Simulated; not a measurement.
# GdP, r2SCAN: a self-consistent calculation at fixed positions

Program: an electronic-structure code (development build), plane waves with its own PAW datasets. The cell is a known structure type with other elements put in, then strained and with its atoms displaced. It was generated, and needn't be a real material.

## Input

Lengths are in Å, energies in eV and positions fractional. Keys for the starting density, mixing and convergence are left out.

```yaml
crystal:
  lattice:
    - [0.061325, 2.982992, 2.898407]
    - [2.928077, 0.033895, 2.925837]
    - [2.903195, 2.98554, 0.058777]
  atoms:
    - { symbol: Gd, position: [0.01544, 0.021779, 0.984463] }
    - { symbol: P, position: [0.487315, 0.486958, 0.493137] }
kpoints:
  mp_grid: { grid: [5, 5, 5], shift: [0.0, 0.0, 0.0] }
magnetization:
  spin_polarized: false
scf:
  occupations: { method: fermi_dirac }
  lower_state_search: standard
hamiltonian:
  pseudopotentials: { kind: paw }
  xc: r2scan
basis:
  ecutwfc: 500
```

## Result

- Free energy: -10100.4639 eV per cell, -5050.2319 eV per atom (its zero depends on the PAW datasets)
- Energy extrapolated to zero smearing: -10100.3920 eV per cell
- Valence electrons: 23
- k-points at the start of the run: 63
- Spin: not polarised

Electrons near each atom are the smooth valence density's integral over a sphere (radii in Å: Gd 1.40, P 1.39). The spheres may overlap, only waves up to 11 Å⁻¹ are summed, and the values aren't ionic charges.

| Atom | Electrons |
|---|---|
| Gd 1 | 15.78 |
| P 2 | 4.57 |

Long-wave Fourier components of the smooth valence density, as its integral over the cell times exp(-iG·r), in electrons:

| h k l | d, Å | Re | Im |
|---|---|---|---|
| 1 1 1 | 3.421 | 9.17 | -2.08 |
| 0 1 0 | 3.369 | 9.05 | -1.78 |
| 0 0 1 | 3.329 | 9.05 | 1.01 |
| 1 0 0 | 3.325 | 9.05 | -1.30 |
| 1 0 1 | 2.967 | 12.2 | 0.24 |
| 0 1 1 | 2.884 | 11.8 | -0.17 |
| 1 1 0 | 2.882 | 11.5 | -2.04 |
| 1 1 2 | 2.081 | 7.36 | -0.18 |
| 2 1 1 | 2.078 | 7.15 | -1.51 |
| 1 2 1 | 2.070 | 7.01 | -1.77 |
| 0 1 -1 | 2.057 | 7.05 | -1.57 |
| 1 -1 0 | 2.055 | 7.23 | 0.27 |
| 1 0 -1 | 2.009 | 6.79 | -1.27 |
| 2 1 2 | 1.796 | 5.48 | -0.76 |

This state isn't known to be the ground state.
